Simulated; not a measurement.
# Mn3O3, a composed functional: a self-consistent calculation at fixed positions

Program: an electronic-structure code (development build), plane waves with its own PAW datasets. The cell is a known structure type with other elements put in, at an estimated volume. It was generated, and needn't be a real material.

## Input

Lengths are in Å, energies in eV and positions fractional. Keys for the starting density, mixing and convergence are left out.

```yaml
crystal:
  lattice:
    - [4.027051, 0.0, 0.0]
    - [0.0, 4.027051, 0.0]
    - [0.0, 0.0, 4.027051]
  atoms:
    - { symbol: Mn, position: [0.5, 0.5, 0.0], spin: 4.5 }
    - { symbol: Mn, position: [0.0, 0.5, 0.5], spin: 4.5 }
    - { symbol: Mn, position: [0.5, 0.0, 0.5], spin: -4.5 }
    - { symbol: O, position: [0.5, 0.0, 0.0] }
    - { symbol: O, position: [0.0, 0.5, 0.0] }
    - { symbol: O, position: [0.0, 0.0, 0.5] }
kpoints:
  mp_grid: { grid: [5, 5, 5], shift: [0, 0, 0] }
magnetization:
  spin_polarized: true
scf:
  occupations: { method: fermi_dirac, width: 0.0409 }
hamiltonian:
  pseudopotentials: { kind: paw }
  xc:
    exchange: pbe
    correlation: pbe
    exx: { coeff: 0.287, omega: 0.174 }
basis:
  ecutwfc: 420
```

## Result

- Free energy: -13396.2610 eV per cell, -2232.7102 eV per atom (its zero depends on the PAW datasets)
- Energy extrapolated to zero smearing: -13396.2580 eV per cell
- Valence electrons: 63
- k-points at the start of the run: 18
- Spin: collinear
- Total spin moment of the cell: about 3.9 μB

Electrons near each atom are the smooth valence density's integral over a sphere (radii in Å: Mn 1.40, O 0.95). The spheres may overlap, only waves up to 11 Å⁻¹ are summed, and the values aren't ionic charges. The spin moments are the program's own, from other spheres that don't overlap.

| Atom | Electrons | Spin moment, μB |
|---|---|---|
| Mn 1 | 14.66 | 3.66 |
| Mn 2 | 14.66 | 3.66 |
| Mn 3 | 14.66 | -3.73 |
| O 4 | 5.77 | 0.01 |
| O 5 | 5.76 | -0.06 |
| O 6 | 5.77 | 0.01 |

Long-wave Fourier components of the smooth valence density, as its integral over the cell times exp(-iG·r), in electrons:

| h k l | d, Å | Re | Im |
|---|---|---|---|
| 0 0 1 | 4.027 | -6.60 | 0.00 |
| 0 1 0 | 4.027 | -6.54 | 0.00 |
| 1 0 0 | 4.027 | -6.60 | 0.00 |
| 0 1 1 | 2.848 | -14.1 | 0.00 |
| 0 1 -1 | 2.848 | -14.1 | 0.00 |
| 1 0 1 | 2.848 | -14.2 | 0.00 |
| 1 0 -1 | 2.848 | -14.2 | 0.00 |
| 1 1 0 | 2.848 | -14.1 | 0.00 |
| 1 -1 0 | 2.848 | -14.1 | 0.00 |
| 1 1 1 | 2.325 | 14.9 | 0.00 |
| 1 1 -1 | 2.325 | 14.9 | 0.00 |
| 1 -1 1 | 2.325 | 14.9 | 0.00 |
| 1 -1 -1 | 2.325 | 14.9 | 0.00 |
| 0 0 2 | 2.014 | 32.1 | 0.00 |

This state isn't known to be the ground state.
